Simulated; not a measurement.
# K2Zn2P2, HSE06: a self-consistent calculation at fixed positions

Program: an electronic-structure code (development build), plane waves with its own PAW datasets. The cell is a known structure type with other elements put in, then strained and with its atoms displaced. It was generated, and needn't be a real material.

## Input

Lengths are in Å, energies in eV and positions fractional. Keys for the starting density, mixing and convergence are left out.

```yaml
crystal:
  lattice:
    - [4.026957, 0.002493, 0.006908]
    - [-2.011319, 3.457173, 0.011214]
    - [0.016714, 0.040977, 9.753925]
  atoms:
    - { symbol: K, position: [0.976068, 0.982171, 0.000566] }
    - { symbol: K, position: [0.003065, 0.984995, 0.496226] }
    - { symbol: Zn, position: [0.340218, 0.675037, 0.757896] }
    - { symbol: Zn, position: [0.647059, 0.311006, 0.241259] }
    - { symbol: P, position: [0.317958, 0.654037, 0.234663] }
    - { symbol: P, position: [0.644846, 0.343993, 0.744772] }
kpoints:
  mp_grid: { grid: [4, 4, 1], shift: [0, 0, 0] }
magnetization:
  spin_polarized: false
scf:
  occupations: { method: gaussian, width: 0.1572 }
hamiltonian:
  pseudopotentials: { kind: paw }
  xc: hse06
basis:
  ecutwfc: 420
```

## Result

The hybrid ran on the mesh above. Its free energy and density were then corrected to a 5×5×2 mesh, by adding the change that a PBE run showed between the two meshes.

- Free energy: -11230.3836 eV per cell, -1871.7306 eV per atom (its zero depends on the PAW datasets)
- Valence electrons: 52
- k-points at the start of the run: 10
- Spin: not polarised

Electrons near each atom are the smooth valence density's integral over a sphere (radii in Å: K 1.40, Zn 1.40, P 1.39). The spheres may overlap, only waves up to 11 Å⁻¹ are summed, and the values aren't ionic charges.

| Atom | Electrons |
|---|---|
| K 1 | 7.88 |
| K 2 | 7.84 |
| Zn 3 | 11.50 |
| Zn 4 | 11.50 |
| P 5 | 4.67 |
| P 6 | 4.68 |

Long-wave Fourier components of the smooth valence density, as the integral over the cell of the density times exp(-iG·r), in electrons:

| h k l | d, Å | Re | Im |
|---|---|---|---|
| 0 0 1 | 9.754 | 1.51 | -0.20 |
| 0 0 2 | 4.877 | -13.8 | -0.76 |
| 1 0 0 | 3.482 | -1.51 | 0.02 |
| 1 -1 0 | 3.478 | 0.08 | -0.63 |
| 0 1 0 | 3.458 | 1.08 | 0.83 |
| 1 0 1 | 3.287 | 10.0 | 0.67 |
| 1 -1 -1 | 3.277 | 10.6 | 0.68 |
| 1 -1 1 | 3.275 | -11.6 | 1.40 |
| 1 0 -1 | 3.272 | -11.3 | 0.71 |
| 0 1 1 | 3.268 | -12.8 | -0.56 |
| 0 0 3 | 3.251 | -3.12 | -0.54 |
| 0 1 -1 | 3.251 | 11.8 | 1.10 |
| 1 0 2 | 2.844 | 21.7 | 1.69 |
| 1 -1 -2 | 2.833 | 20.5 | -0.67 |

This state isn't known to be the ground state.
